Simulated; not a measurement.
# P10Gd2, PBE: a self-consistent calculation at fixed positions

Program: an electronic-structure code (development build), plane waves with its own PAW datasets. The cell is a slab in vacuum. It was generated, and needn't be a real material.

## Input

Lengths are in Å, energies in eV and positions fractional. Keys for the starting density, mixing and convergence are left out.

```yaml
crystal:
  lattice:
    - [5.324469, 0.0, 0.0]
    - [1.043133, -10.556939, 0.0]
    - [0.0, 0.0, 15.098477]
  atoms:
    - { symbol: P, position: [0.837414, 0.198833, 0.039745] }
    - { symbol: P, position: [0.121226, 0.735398, 0.030373] }
    - { symbol: P, position: [0.957418, 0.472982, 0.16743] }
    - { symbol: P, position: [0.946983, 0.025678, 0.086529] }
    - { symbol: P, position: [0.823145, 0.26564, 0.179856] }
    - { symbol: P, position: [0.933483, 0.691766, 0.260652] }
    - { symbol: P, position: [0.39434, 0.46248, 0.134353] }
    - { symbol: P, position: [0.501508, 0.945776, 0.111087] }
    - { symbol: P, position: [0.476091, 0.304974, 0.232826] }
    - { symbol: P, position: [0.30965, 0.792522, 0.252923] }
    - { symbol: Gd, position: [0.199268, 0.052198, 0.238602] }
    - { symbol: Gd, position: [0.615652, 0.67527, 0.110234] }
kpoints:
  mp_grid: { grid: [4, 2, 1], shift: [0.5, 0.5, 0.0] }
magnetization:
  spin_polarized: false
scf:
  occupations: { method: fermi_dirac }
  lower_state_search: "off"
hamiltonian:
  pseudopotentials: { kind: paw }
  xc: pbe
basis:
  ecutwfc: 420
```

## Result

- Free energy: -26203.8230 eV per cell, -2183.6519 eV per atom (its zero depends on the PAW datasets)
- Energy extrapolated to zero smearing: -26202.9516 eV per cell
- Valence electrons: 86
- k-points at the start of the run: 4
- Spin: not polarised

Electrons near each atom are the smooth valence density's integral over a sphere (radii in Å: P 1.39, Gd 1.40). The spheres may overlap, only waves up to 11 Å⁻¹ are summed, and the values aren't ionic charges.

| Atom | Electrons |
|---|---|
| P 1 | 4.66 |
| P 2 | 3.96 |
| P 3 | 4.36 |
| P 4 | 4.63 |
| P 5 | 4.92 |
| P 6 | 4.12 |
| P 7 | 4.44 |
| P 8 | 4.19 |
| P 9 | 4.72 |
| P 10 | 4.26 |
| Gd 11 | 15.90 |
| Gd 12 | 15.89 |

Long-wave Fourier components of the smooth valence density, as its integral over the cell times exp(-iG·r), in electrons:

| h k l | d, Å | Re | Im |
|---|---|---|---|
| 0 0 1 | 15.098 | 39.7 | -62.7 |
| 0 1 0 | 10.557 | 6.70 | 8.83 |
| 0 1 1 | 8.652 | 1.64 | 1.33 |
| 0 1 -1 | 8.652 | -5.30 | 14.6 |
| 0 0 2 | 7.549 | -20.6 | -41.2 |
| 0 1 2 | 6.141 | -0.92 | 11.3 |
| 0 1 -2 | 6.141 | -15.4 | 2.30 |
| 1 0 0 | 5.299 | -1.56 | -2.99 |
| 0 2 0 | 5.279 | -2.94 | -16.9 |
| 0 0 3 | 5.033 | -16.7 | -0.10 |
| 1 0 1 | 5.000 | -10.6 | 9.31 |
| 1 0 -1 | 5.000 | 3.35 | 6.58 |
| 0 2 1 | 4.983 | -16.0 | -10.9 |
| 0 2 -1 | 4.983 | 6.70 | -7.42 |

This state isn't known to be the ground state.
